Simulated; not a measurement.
# Sr4Li4Sb4, PBE: a self-consistent calculation at fixed positions

Program: an electronic-structure code (development build), plane waves with its own PAW datasets. The cell is strained, with displaced atoms. It was generated, and needn't be a real material.

## Input

Lengths are in Å, energies in eV and positions fractional. Keys for the starting density, mixing and convergence are left out.

```yaml
crystal:
  lattice:
    - [7.914279, 0.035415, 0.016633]
    - [0.021206, 4.849558, -0.116353]
    - [0.017483, -0.204251, 8.217851]
  atoms:
    - { symbol: Sr, position: [0.007352, 0.235073, 0.283859] }
    - { symbol: Sr, position: [0.493441, 0.752817, 0.784821] }
    - { symbol: Sr, position: [0.502082, 0.256991, 0.206239] }
    - { symbol: Sr, position: [0.002059, 0.751937, 0.708867] }
    - { symbol: Li, position: [0.33819, 0.742528, 0.424337] }
    - { symbol: Li, position: [0.161928, 0.250321, 0.919102] }
    - { symbol: Li, position: [0.841633, 0.752005, 0.076235] }
    - { symbol: Li, position: [0.670747, 0.245638, 0.574144] }
    - { symbol: Sb, position: [0.27368, 0.250605, 0.600477] }
    - { symbol: Sb, position: [0.221154, 0.768151, 0.086087] }
    - { symbol: Sb, position: [0.780991, 0.25216, 0.900444] }
    - { symbol: Sb, position: [0.717849, 0.751221, 0.402997] }
kpoints:
  mp_grid: { grid: [3, 4, 3], shift: [0.0, 0.0, 0.5] }
magnetization:
  spin_polarized: false
scf:
  occupations: { method: gaussian, width: 0.2251 }
hamiltonian:
  pseudopotentials: { kind: paw }
  xc: pbe
basis:
  ecutwfc: 420
```

## Result

- Free energy: -40944.8636 eV per cell, -3412.0720 eV per atom (its zero depends on the PAW datasets)
- Energy extrapolated to zero smearing: -40944.8629 eV per cell
- Valence electrons: 112
- k-points at the start of the run: 19
- Spin: not polarised

Electrons near each atom are the smooth valence density's integral over a sphere (radii in Å: Sr 1.40, Li 1.40, Sb 1.40). The spheres may overlap, only waves up to 11 Å⁻¹ are summed, and the values aren't ionic charges.

| Atom | Electrons |
|---|---|
| Sr 1 | 8.05 |
| Sr 2 | 8.05 |
| Sr 3 | 8.04 |
| Sr 4 | 8.05 |
| Li 5 | 2.67 |
| Li 6 | 2.74 |
| Li 7 | 2.69 |
| Li 8 | 2.70 |
| Sb 9 | 13.25 |
| Sb 10 | 13.25 |
| Sb 11 | 13.24 |
| Sb 12 | 13.24 |

Long-wave Fourier components of the smooth valence density, as the integral over the cell of the density times exp(-iG·r), in electrons:

| h k l | d, Å | Re | Im |
|---|---|---|---|
| 0 0 1 | 8.210 | 0.70 | 1.32 |
| 1 0 0 | 7.914 | 0.53 | -0.85 |
| 1 0 1 | 5.711 | 5.96 | -0.16 |
| 1 0 -1 | 5.685 | 3.92 | -1.21 |
| 0 1 0 | 4.845 | 1.81 | -0.04 |
| 0 1 -1 | 4.265 | -4.24 | 0.64 |
| 1 1 0 | 4.149 | 1.17 | -1.95 |
| 1 -1 0 | 4.116 | 0.97 | -0.37 |
| 0 0 2 | 4.105 | -1.17 | -0.46 |
| 0 1 1 | 4.086 | 5.91 | -1.15 |
| 2 0 0 | 3.957 | -20.6 | -1.04 |
| 1 1 -1 | 3.763 | 28.6 | -0.69 |
| 1 -1 1 | 3.746 | -28.6 | -3.87 |
| 1 0 2 | 3.651 | -31.9 | -0.86 |

This state isn't known to be the ground state.
